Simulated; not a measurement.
# Cr2Ni8Pr2, PBE: a self-consistent calculation at fixed positions

Program: an electronic-structure code (development build), plane waves with its own PAW datasets. The cell is a known structure type with other elements put in, at an estimated volume. It was generated, and needn't be a real material.

## Input

Lengths are in Å, energies in eV and positions fractional. Keys for the starting density, mixing and convergence are left out.

```yaml
crystal:
  lattice:
    - [0.0, 3.51442863, 3.51442863]
    - [7.02885725, 0.0, 7.02885725]
    - [3.51442863, 3.51442863, 0.0]
  atoms:
    - { symbol: Cr, position: [0.25, 0.125, 0.25] }
    - { symbol: Cr, position: [0.25, 0.625, 0.25] }
    - { symbol: Ni, position: [0.625, 0.3125, 0.625] }
    - { symbol: Ni, position: [0.625, 0.8125, 0.625] }
    - { symbol: Ni, position: [0.125, 0.3125, 0.625] }
    - { symbol: Ni, position: [0.125, 0.8125, 0.625] }
    - { symbol: Ni, position: [0.625, 0.3125, 0.125] }
    - { symbol: Ni, position: [0.625, 0.8125, 0.125] }
    - { symbol: Ni, position: [0.625, 0.0625, 0.625] }
    - { symbol: Ni, position: [0.625, 0.5625, 0.625] }
    - { symbol: Pr, position: [0.0, 0.0, 0.0] }
    - { symbol: Pr, position: [0.0, 0.5, 0.0] }
kpoints:
  mp_grid: { grid: [5, 3, 5], shift: [0.0, 0.5, 0.0] }
magnetization:
  spin_polarized: true
scf:
  occupations: { method: cold, width: 0.1294 }
hamiltonian:
  pseudopotentials: { kind: paw }
  xc: pbe
basis:
  ecutwfc: 420
```

## Result

- Free energy: -67343.6751 eV per cell, -5611.9729 eV per atom (its zero depends on the PAW datasets)
- Energy extrapolated to zero smearing: -67343.6833 eV per cell
- Valence electrons: 198
- k-points at the start of the run: 38 (the crystal's symmetry wasn't imposed)
- Spin: collinear
- Total spin moment of the cell: about 7.1 μB

Electrons near each atom are the smooth valence density's integral over a sphere (radii in Å: Cr 1.40, Ni 1.38, Pr 1.40). The spheres may overlap, only waves up to 11 Å⁻¹ are summed, and the values aren't ionic charges. The spin moments are the program's own, from other spheres that don't overlap.

| Atom | Electrons | Spin moment, μB |
|---|---|---|
| Cr 1 | 12.93 | 3.45 |
| Cr 2 | 12.93 | 3.45 |
| Ni 3 | 17.82 | 0.43 |
| Ni 4 | 17.82 | 0.43 |
| Ni 5 | 17.82 | 0.43 |
| Ni 6 | 17.82 | 0.43 |
| Ni 7 | 17.82 | 0.43 |
| Ni 8 | 17.82 | 0.43 |
| Ni 9 | 17.82 | 0.43 |
| Ni 10 | 17.82 | 0.43 |
| Pr 11 | 10.50 | -1.62 |
| Pr 12 | 10.50 | -1.62 |

Long-wave Fourier components of the smooth valence density, as its integral over the cell times exp(-iG·r), in electrons:

| h k l | d, Å | Re | Im |
|---|---|---|---|
| 0 0 1 | 4.058 | -27.4 | 21.2 |
| 1 0 0 | 4.058 | -27.4 | 21.2 |
| 1 2 1 | 4.058 | -27.4 | -21.3 |
| 0 2 0 | 4.058 | -27.4 | 21.3 |
| 1 0 1 | 3.514 | -6.90 | 0.00 |
| 0 2 1 | 3.514 | -6.90 | 0.00 |
| 1 2 0 | 3.514 | -6.90 | 0.00 |
| 1 0 -1 | 2.485 | 24.3 | 0.00 |
| 1 2 2 | 2.485 | 24.3 | 0.00 |
| 2 2 1 | 2.485 | 24.3 | 0.00 |
| 0 2 -1 | 2.485 | 24.3 | 0.00 |
| 1 -2 0 | 2.485 | 24.3 | 0.00 |
| 1 4 1 | 2.485 | 24.3 | 0.00 |
| 2 2 2 | 2.119 | 36.6 | -45.1 |

This state isn't known to be the ground state. An open f shell has many self-consistent states, and a run often ends in a higher one.
